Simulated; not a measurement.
# W2O6K2, PBEsol +U: a self-consistent calculation at fixed positions

Program: an electronic-structure code (development build), plane waves with its own PAW datasets. The cell is a known structure type with other elements put in, at an estimated volume. It was generated, and needn't be a real material.

## Input

Lengths are in Å, energies in eV and positions fractional. Keys for the starting density, mixing and convergence are left out.

```yaml
crystal:
  lattice:
    - [0.0, 3.93196896, 3.93196896]
    - [3.93196896, 0.0, 3.93196896]
    - [3.93196896, 3.93196896, 0.0]
  atoms:
    - { symbol: W, position: [0.0, 0.0, 0.0], spin: 1.0 }
    - { symbol: W, position: [0.5, 0.5, 0.5], spin: -1.0 }
    - { symbol: O, position: [0.75, 0.25, 0.25] }
    - { symbol: O, position: [0.25, 0.75, 0.75] }
    - { symbol: O, position: [0.25, 0.75, 0.25] }
    - { symbol: O, position: [0.75, 0.25, 0.75] }
    - { symbol: O, position: [0.25, 0.25, 0.75] }
    - { symbol: O, position: [0.75, 0.75, 0.25] }
    - { symbol: K, position: [0.25, 0.25, 0.25] }
    - { symbol: K, position: [0.75, 0.75, 0.75] }
kpoints:
  mp_grid: { grid: [4, 4, 4], shift: [0.0, 0.0, 0.0] }
magnetization:
  spin_polarized: true
scf:
  occupations: { method: fermi_dirac }
hamiltonian:
  pseudopotentials: { kind: paw }
  xc: pbesol
  hubbard:
    projectors: all-electron-ortho-atomic
    sites: [{ species: W, l: d, u_eff: 2.5 }]
basis:
  ecutwfc: 420
```

## Result

- Free energy: -26911.2364 eV per cell, -2691.1236 eV per atom (its zero depends on the PAW datasets)
- Energy extrapolated to zero smearing: -26911.2088 eV per cell
- Valence electrons: 82
- k-points at the start of the run: 8
- Spin: collinear, with every site's spin moment under 0.01 μB

Electrons near each atom are the smooth valence density's integral over a sphere (radii in Å: W 1.40, O 0.95, K 1.40). The spheres may overlap, only waves up to 11 Å⁻¹ are summed, and the values aren't ionic charges.

| Atom | Electrons |
|---|---|
| W 1 | 13.18 |
| W 2 | 13.18 |
| O 3 | 5.76 |
| O 4 | 5.76 |
| O 5 | 5.76 |
| O 6 | 5.76 |
| O 7 | 5.76 |
| O 8 | 5.76 |
| K 9 | 7.96 |
| K 10 | 7.96 |

Long-wave Fourier components of the smooth valence density, as its integral over the cell times exp(-iG·r), in electrons:

| h k l | d, Å | Re | Im |
|---|---|---|---|
| 0 1 1 | 3.932 | 16.0 | 0.00 |
| 1 0 1 | 3.932 | 16.0 | 0.00 |
| 1 1 0 | 3.932 | 16.0 | 0.00 |
| 0 1 -1 | 2.780 | 14.0 | 0.00 |
| 1 0 -1 | 2.780 | 14.0 | 0.00 |
| 1 1 2 | 2.780 | 14.0 | 0.00 |
| 1 -1 0 | 2.780 | 14.0 | 0.00 |
| 1 2 1 | 2.780 | 14.0 | 0.00 |
| 2 1 1 | 2.780 | 14.0 | 0.00 |
| 0 0 2 | 2.270 | -18.6 | 0.00 |
| 0 2 0 | 2.270 | -18.6 | 0.00 |
| 2 0 0 | 2.270 | -18.6 | 0.00 |
| 2 2 2 | 2.270 | -18.6 | 0.00 |
| 0 2 2 | 1.966 | 30.9 | 0.00 |

This state isn't known to be the ground state.
